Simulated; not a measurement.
# Ce2Al4, HSE06: a self-consistent calculation at fixed positions

Program: an electronic-structure code (development build), plane waves with its own PAW datasets. The cell is a known structure type with other elements put in, at an estimated volume. It was generated, and needn't be a real material.

## Input

Lengths are in Å, energies in eV and positions fractional. Keys for the starting density, mixing and convergence are left out.

```yaml
crystal:
  lattice:
    - [0.0, 3.80550429, 3.80550429]
    - [3.80550429, 0.0, 3.80550429]
    - [3.80550429, 3.80550429, 0.0]
  atoms:
    - { symbol: Ce, position: [0.0, 0.0, 0.0], spin: 1.0 }
    - { symbol: Ce, position: [0.25, 0.25, 0.25], spin: 1.0 }
    - { symbol: Al, position: [0.625, 0.625, 0.625] }
    - { symbol: Al, position: [0.125, 0.625, 0.625] }
    - { symbol: Al, position: [0.625, 0.625, 0.125] }
    - { symbol: Al, position: [0.625, 0.125, 0.625] }
kpoints:
  mp_grid: { grid: [4, 4, 4], shift: [0, 0, 0] }
magnetization:
  spin_polarized: true
scf:
  occupations: { method: fermi_dirac }
hamiltonian:
  pseudopotentials: { kind: paw }
  xc: hse06
basis:
  ecutwfc: 420
```

## Result

- Free energy: -15311.8745 eV per cell, -2551.9791 eV per atom (its zero depends on the PAW datasets)
- Energy extrapolated to zero smearing: -15311.8305 eV per cell
- Valence electrons: 36
- k-points at the start of the run: 8
- Spin: collinear
- Total spin moment of the cell: about 2.5 μB

Electrons near each atom are the smooth valence density's integral over a sphere (radii in Å: Ce 1.40, Al 1.40). The spheres may overlap, only waves up to 11 Å⁻¹ are summed, and the values aren't ionic charges. The spin moments are the program's own, from other spheres that don't overlap.

| Atom | Electrons | Spin moment, μB |
|---|---|---|
| Ce 1 | 9.56 | 1.08 |
| Ce 2 | 9.56 | 1.08 |
| Al 3 | 2.39 | 0.01 |
| Al 4 | 2.39 | 0.01 |
| Al 5 | 2.39 | 0.01 |
| Al 6 | 2.39 | 0.01 |

Long-wave Fourier components of the smooth valence density, as its integral over the cell times exp(-iG·r), in electrons:

| h k l | d, Å | Re | Im |
|---|---|---|---|
| 0 0 1 | 4.394 | 5.37 | -5.37 |
| 0 1 0 | 4.394 | 5.37 | -5.37 |
| 1 0 0 | 4.394 | 5.37 | -5.37 |
| 1 1 1 | 4.394 | 5.37 | 5.37 |
| 0 1 -1 | 2.691 | 7.33 | 0.00 |
| 1 0 -1 | 2.691 | 7.33 | 0.00 |
| 1 1 2 | 2.691 | 7.33 | 0.00 |
| 1 2 1 | 2.691 | 7.33 | 0.00 |
| 1 -1 0 | 2.691 | 7.33 | 0.00 |
| 2 1 1 | 2.691 | 7.33 | 0.00 |
| 0 1 2 | 2.295 | 2.52 | 2.52 |
| 0 2 1 | 2.295 | 2.53 | 2.53 |
| 1 0 2 | 2.295 | 2.52 | 2.52 |
| 1 1 -1 | 2.295 | 2.53 | -2.53 |

This state isn't known to be the ground state. A hybrid can settle in a wrong state on a partly filled d or f shell, so these values are doubtful.
